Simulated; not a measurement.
# Mn2Pt2Sb4C2, a composed functional: a self-consistent calculation at fixed positions

Program: an electronic-structure code (development build), plane waves with its own PAW datasets. The cell is a stack of two films. It was generated, and needn't be a real material.

## Input

Lengths are in Å, energies in eV and positions fractional. Keys for the starting density, mixing and convergence are left out.

```yaml
crystal:
  lattice:
    - [4.127665, -0.089076, -0.049235]
    - [-1.983616, -3.657787, -0.036667]
    - [-0.172373, 0.238255, 13.717905]
  atoms:
    - { symbol: Mn, position: [0.493183, 0.087688, 0.133267], spin: 4.5 }
    - { symbol: Mn, position: [0.811198, 0.774921, 0.44846], spin: 4.5 }
    - { symbol: Pt, position: [0.768898, 0.742897, 0.221659], spin: 0.0 }
    - { symbol: Pt, position: [0.176084, 0.447929, 0.516879], spin: 0.0 }
    - { symbol: Sb, position: [0.125701, 0.429775, 0.078525], spin: 0.0 }
    - { symbol: Sb, position: [0.47824, 0.128166, 0.374655], spin: 0.0 }
    - { symbol: C, position: [0.178698, 0.217969, 0.770605], spin: 0.0 }
    - { symbol: C, position: [0.504428, 0.89484, 0.948341], spin: 0.0 }
    - { symbol: Sb, position: [0.492471, 0.791646, 0.680604], spin: 0.0 }
    - { symbol: Sb, position: [0.837597, 0.578985, 0.851518], spin: 0.0 }
kpoints:
  mp_grid: { grid: [5, 5, 2], shift: [0.0, 0.5, 0.5] }
magnetization:
  spin_polarized: true
scf:
  occupations: { method: fermi_dirac }
hamiltonian:
  pseudopotentials: { kind: paw }
  xc: { exchange: r2scan, correlation: pbesol }
basis:
  ecutwfc: 500
```

## Result

- Free energy: -59445.5394 eV per cell, -5944.5539 eV per atom (its zero depends on the PAW datasets)
- Energy extrapolated to zero smearing: -59445.4519 eV per cell
- Valence electrons: 134
- k-points at the start of the run: 25
- Spin: collinear
- Total spin moment of the cell: about 7.5 μB

Electrons near each atom are the smooth valence density's integral over a sphere (radii in Å: Mn 1.40, Pt 1.40, Sb 1.40, C 1.06). The spheres may overlap, only waves up to 11 Å⁻¹ are summed, and the values aren't ionic charges. The spin moments are the program's own, from other spheres that don't overlap.

| Atom | Electrons | Spin moment, μB |
|---|---|---|
| Mn 1 | 14.47 | 3.63 |
| Mn 2 | 14.41 | 3.70 |
| Pt 3 | 16.90 | 0.15 |
| Pt 4 | 17.05 | 0.11 |
| Sb 5 | 13.19 | -0.09 |
| Sb 6 | 13.14 | -0.12 |
| C 7 | 3.25 | -0.02 |
| C 8 | 3.18 | -0.06 |
| Sb 9 | 12.93 | -0.01 |
| Sb 10 | 12.78 | 0.01 |

Long-wave Fourier components of the smooth valence density, as its integral over the cell times exp(-iG·r), in electrons:

| h k l | d, Å | Re | Im |
|---|---|---|---|
| 0 0 1 | 13.709 | -9.16 | -18.2 |
| 0 0 2 | 6.855 | 4.52 | -6.64 |
| 0 0 3 | 4.570 | -28.0 | -19.9 |
| 0 1 0 | 3.698 | -6.81 | 15.9 |
| 1 0 0 | 3.669 | -9.38 | 8.45 |
| 0 1 -1 | 3.601 | 5.12 | 5.44 |
| 1 0 -1 | 3.578 | -6.86 | -2.58 |
| 0 1 1 | 3.541 | -6.29 | -19.6 |
| 1 -1 0 | 3.538 | 0.03 | 4.72 |
| 1 0 1 | 3.512 | 9.22 | 8.05 |
| 1 -1 -1 | 3.430 | -0.42 | -4.29 |
| 0 0 4 | 3.427 | -8.13 | 12.3 |
| 1 -1 1 | 3.422 | -23.7 | -12.7 |
| 0 1 -2 | 3.301 | -9.92 | -11.0 |

This state isn't known to be the ground state.
